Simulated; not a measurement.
# Ba, PBE: a self-consistent calculation at fixed positions

Program: an electronic-structure code (development build), plane waves with its own PAW datasets. The system is an isolated atom, molecule or cluster in a periodic box.

## Input

Lengths are in Å, energies in eV and positions fractional. Keys for the starting density, mixing and convergence are left out.

```yaml
crystal:
  lattice:
    - [8.506357, 0.0, 0.0]
    - [0.0, 8.452906, 0.0]
    - [0.0, 0.0, 8.734975]
  atoms:
    - { symbol: Ba, position: [0.004449, 0.387803, 0.392285] }
kpoints:
  mp_grid: { grid: [1, 1, 1], shift: [0.0, 0.0, 0.0] }
magnetization:
  spin_polarized: false
scf:
  occupations: { method: fermi_dirac }
  lower_state_search: "off"
hamiltonian:
  pseudopotentials: { kind: paw }
  xc: pbe
basis:
  ecutwfc: 420
```

## Result

- Free energy: -5948.0239 eV per cell, -5948.0239 eV per atom (its zero depends on the PAW datasets)
- Energy extrapolated to zero smearing: -5948.0180 eV per cell
- Valence electrons: 10
- k-points at the start of the run: 1
- Spin: not polarised

Electrons near each atom are the smooth valence density's integral over a sphere (radii in Å: Ba 1.40). The spheres may overlap, only waves up to 11 Å⁻¹ are summed, and the values aren't ionic charges.

| Atom | Electrons |
|---|---|
| Ba 1 | 7.19 |

Long-wave Fourier components of the smooth valence density, as its integral over the cell times exp(-iG·r), in electrons:

| h k l | d, Å | Re | Im |
|---|---|---|---|
| 0 0 1 | 8.735 | -6.44 | -5.17 |
| 1 0 0 | 8.506 | 8.16 | -0.23 |
| 0 1 0 | 8.453 | -6.20 | -5.27 |
| 1 0 1 | 6.094 | -5.58 | -4.23 |
| 1 0 -1 | 6.094 | -5.34 | 4.54 |
| 0 1 1 | 6.074 | 1.31 | 6.86 |
| 0 1 -1 | 6.074 | 6.99 | 0.20 |
| 1 1 0 | 5.996 | -5.40 | -4.34 |
| 1 -1 0 | 5.996 | -5.15 | 4.63 |
| 1 1 1 | 4.943 | 1.31 | 5.93 |
| 1 1 -1 | 4.943 | 6.08 | 0.00 |
| 1 -1 1 | 4.943 | 6.07 | -0.34 |
| 1 -1 -1 | 4.943 | 0.97 | -6.00 |
| 0 0 2 | 4.367 | 1.19 | 5.40 |

This state isn't known to be the ground state.
